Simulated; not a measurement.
# Ba4Sb4Zn2, a composed functional: a self-consistent calculation at fixed positions

Program: an electronic-structure code (development build), plane waves with its own PAW datasets. The cell is a slab in vacuum. It was generated, and needn't be a real material.

## Input

Lengths are in Å, energies in eV and positions fractional. Keys for the starting density, mixing and convergence are left out.

```yaml
crystal:
  lattice:
    - [7.112317, 0.0, 0.0]
    - [3.473506, 8.07172, 0.0]
    - [0.0, 0.0, 14.928959]
  atoms:
    - { symbol: Ba, position: [0.794817, 0.458969, 0.302494] }
    - { symbol: Ba, position: [0.42441, 0.135859, 0.153281] }
    - { symbol: Ba, position: [0.160119, 0.692148, 0.027779] }
    - { symbol: Ba, position: [0.088187, 0.882885, 0.412712] }
    - { symbol: Sb, position: [0.987816, 0.064006, 0.185008] }
    - { symbol: Sb, position: [0.243113, 0.536672, 0.256662] }
    - { symbol: Sb, position: [0.541021, 0.897391, 0.35446] }
    - { symbol: Sb, position: [0.627309, 0.703793, 0.069184] }
    - { symbol: Zn, position: [0.851028, 0.814678, 0.22549] }
    - { symbol: Zn, position: [0.360603, 0.796521, 0.225381] }
kpoints:
  mp_grid: { grid: [3, 3, 1], shift: [0.0, 0.0, 0.0] }
magnetization:
  spin_polarized: false
scf:
  occupations: { method: fermi_dirac }
  lower_state_search: "off"
hamiltonian:
  pseudopotentials: { kind: paw }
  xc: { exchange: rpbe, correlation: pbe }
basis:
  ecutwfc: 420
```

## Result

- Free energy: -56464.2445 eV per cell, -5646.4244 eV per atom (its zero depends on the PAW datasets)
- Energy extrapolated to zero smearing: -56464.2151 eV per cell
- Valence electrons: 124
- k-points at the start of the run: 5
- Spin: not polarised

Electrons near each atom are the smooth valence density's integral over a sphere (radii in Å: Ba 1.40, Sb 1.40, Zn 1.40). The spheres may overlap, only waves up to 11 Å⁻¹ are summed, and the values aren't ionic charges.

| Atom | Electrons |
|---|---|
| Ba 1 | 7.32 |
| Ba 2 | 7.34 |
| Ba 3 | 7.33 |
| Ba 4 | 7.34 |
| Sb 5 | 13.11 |
| Sb 6 | 13.11 |
| Sb 7 | 13.15 |
| Sb 8 | 13.04 |
| Zn 9 | 11.06 |
| Zn 10 | 11.21 |

Long-wave Fourier components of the smooth valence density, as its integral over the cell times exp(-iG·r), in electrons:

| h k l | d, Å | Re | Im |
|---|---|---|---|
| 0 0 1 | 14.929 | 16.9 | -92.7 |
| 0 1 0 | 8.072 | 14.8 | 45.7 |
| 0 0 2 | 7.465 | -37.2 | -11.1 |
| 0 1 1 | 7.100 | 22.4 | -4.52 |
| 0 1 -1 | 7.100 | -33.9 | 20.2 |
| 1 0 0 | 6.533 | -3.40 | -5.21 |
| 1 1 0 | 6.484 | 1.14 | -5.18 |
| 1 0 1 | 5.985 | -5.49 | 2.18 |
| 1 0 -1 | 5.985 | 3.50 | -0.32 |
| 1 1 1 | 5.947 | -1.02 | -2.32 |
| 1 1 -1 | 5.947 | 3.39 | -0.61 |
| 0 1 2 | 5.480 | -5.39 | -3.04 |
| 0 1 -2 | 5.480 | -2.20 | 0.85 |
| 0 0 3 | 4.976 | 0.63 | 10.4 |

This state isn't known to be the ground state.
